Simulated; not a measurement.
# Si4Ag2, PBE: a self-consistent calculation at fixed positions

Program: an electronic-structure code (development build), plane waves with its own PAW datasets. The cell is a crystal's, with a point defect. It was generated, and needn't be a real material.

## Input

Lengths are in Å, energies in eV and positions fractional. Keys for the starting density, mixing and convergence are left out.

```yaml
crystal:
  lattice:
    - [-0.097667, 3.861626, -0.14555]
    - [3.775318, -0.097667, -0.064218]
    - [1.949875, 2.133674, -6.784364]
  atoms:
    - { symbol: Si, position: [0.440366, 0.426052, 0.149763] }
    - { symbol: Si, position: [0.207313, 0.619804, 0.674919] }
    - { symbol: Ag, position: [0.356608, 0.766472, 0.343907] }
    - { symbol: Si, position: [0.616356, 0.602391, 0.819025] }
    - { symbol: Si, position: [0.007799, 0.055412, 0.992433] }
    - { symbol: Ag, position: [0.771482, 0.256337, 0.497983] }
kpoints:
  mp_grid: { grid: [5, 5, 3], shift: [0.5, 0.0, 0.5] }
magnetization:
  spin_polarized: false
scf:
  occupations: { method: fermi_dirac }
  lower_state_search: "off"
hamiltonian:
  pseudopotentials: { kind: paw }
  xc: pbe
basis:
  ecutwfc: 420
```

## Result

- Free energy: -17719.7158 eV per cell, -2953.2860 eV per atom (its zero depends on the PAW datasets)
- Energy extrapolated to zero smearing: -17719.6791 eV per cell
- Valence electrons: 54
- k-points at the start of the run: 38
- Spin: not polarised

Electrons near each atom are the smooth valence density's integral over a sphere (radii in Å: Si 1.40, Ag 1.40). The spheres may overlap, only waves up to 11 Å⁻¹ are summed, and the values aren't ionic charges.

| Atom | Electrons |
|---|---|
| Si 1 | 3.86 |
| Si 2 | 3.99 |
| Ag 3 | 18.65 |
| Si 4 | 3.89 |
| Si 5 | 3.07 |
| Ag 6 | 18.12 |

Long-wave Fourier components of the smooth valence density, as its integral over the cell times exp(-iG·r), in electrons:

| h k l | d, Å | Re | Im |
|---|---|---|---|
| 0 0 1 | 6.662 | -22.1 | -11.4 |
| 1 0 1 | 3.776 | -6.28 | 0.83 |
| 0 1 1 | 3.663 | 9.40 | 3.01 |
| 1 0 0 | 3.625 | -7.61 | 1.78 |
| 0 1 0 | 3.593 | -1.67 | 0.76 |
| 0 0 2 | 3.331 | 7.58 | 11.6 |
| 1 0 2 | 3.026 | 13.4 | 9.58 |
| 0 1 2 | 2.927 | -10.2 | -16.0 |
| 0 1 -1 | 2.824 | -8.30 | 6.43 |
| 1 0 -1 | 2.804 | 10.1 | -12.7 |
| 1 -1 0 | 2.768 | -20.1 | 7.99 |
| 1 1 1 | 2.625 | -21.0 | -0.96 |
| 1 -1 1 | 2.582 | 22.4 | 3.13 |
| 1 -1 -1 | 2.531 | 12.7 | -11.8 |

This state isn't known to be the ground state.
